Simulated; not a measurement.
# Sb2Ho6Fe, PBE +U: a self-consistent calculation at fixed positions

Program: an electronic-structure code (development build), plane waves with its own PAW datasets. The cell is strained, with displaced atoms. It was generated, and needn't be a real material.

## Input

Lengths are in Å, energies in eV and positions fractional. Keys for the starting density, mixing and convergence are left out.

```yaml
crystal:
  lattice:
    - [8.173771, -0.05792, 0.045086]
    - [-4.137046, 7.038461, 0.082633]
    - [0.023087, 0.062188, 4.170725]
  atoms:
    - { symbol: Sb, position: [0.305753, 0.653665, 0.972628] }
    - { symbol: Sb, position: [0.680227, 0.330314, 0.992738] }
    - { symbol: Ho, position: [0.602471, 0.989289, 0.488516] }
    - { symbol: Ho, position: [0.411641, 0.405585, 0.449914] }
    - { symbol: Ho, position: [0.976244, 0.599332, 0.499011] }
    - { symbol: Fe, position: [0.986743, 0.960564, 0.490115] }
    - { symbol: Ho, position: [0.248751, 0.012324, 0.019668] }
    - { symbol: Ho, position: [0.734786, 0.75451, 0.997697] }
    - { symbol: Ho, position: [0.967116, 0.238702, 0.01701] }
kpoints:
  mp_grid: { grid: [3, 3, 4], shift: [0.5, 0.5, 0.5] }
magnetization:
  spin_polarized: true
scf:
  occupations: { method: fermi_dirac }
hamiltonian:
  pseudopotentials: { kind: paw }
  xc: pbe
  hubbard:
    projectors: all-electron-ortho-atomic
    sites:
      - { species: Fe, l: d, u_eff: 6.2 }
      - { species: Ho, l: f, u_eff: 5.13 }
basis:
  ecutwfc: 420
```

## Result

- Free energy: -85362.4942 eV per cell, -9484.7216 eV per atom (its zero depends on the PAW datasets)
- Energy extrapolated to zero smearing: -85362.3592 eV per cell
- Valence electrons: 172
- k-points at the start of the run: 18
- Spin: collinear
- Total spin moment of the cell: about 24.3 μB

Electrons near each atom are the smooth valence density's integral over a sphere (radii in Å: Sb 1.40, Ho 1.40, Fe 1.40). The spheres may overlap, only waves up to 11 Å⁻¹ are summed, and the values aren't ionic charges. The spin moments are the program's own, from other spheres that don't overlap.

| Atom | Electrons | Spin moment, μB |
|---|---|---|
| Sb 1 | 13.26 | -0.03 |
| Sb 2 | 13.36 | -0.02 |
| Ho 3 | 18.77 | 4.33 |
| Ho 4 | 19.00 | 3.23 |
| Ho 5 | 18.78 | 4.24 |
| Fe 6 | 15.49 | -2.73 |
| Ho 7 | 18.81 | 4.24 |
| Ho 8 | 18.88 | 4.28 |
| Ho 9 | 18.85 | 4.23 |

Long-wave Fourier components of the smooth valence density, as its integral over the cell times exp(-iG·r), in electrons:

| h k l | d, Å | Re | Im |
|---|---|---|---|
| 1 -1 0 | 7.105 | 8.14 | -1.69 |
| 1 0 0 | 7.016 | 8.98 | 8.80 |
| 0 1 0 | 7.007 | 8.97 | 3.29 |
| 0 0 1 | 4.169 | 9.26 | -8.21 |
| 2 -1 0 | 4.086 | -10.4 | -7.43 |
| 1 -2 0 | 4.081 | 1.57 | -2.69 |
| 1 1 0 | 4.030 | 0.62 | 4.76 |
| 0 1 1 | 3.631 | -2.60 | -7.54 |
| 1 0 1 | 3.624 | 0.14 | -0.09 |
| 1 -1 -1 | 3.604 | -1.54 | 10.8 |
| 1 -1 1 | 3.587 | -3.55 | -0.52 |
| 2 -2 0 | 3.552 | 8.29 | -7.84 |
| 1 0 -1 | 3.546 | 4.61 | -3.25 |
| 0 1 -1 | 3.537 | 7.94 | -5.37 |

This state isn't known to be the ground state. An open f shell has many self-consistent states, and a run often ends in a higher one.
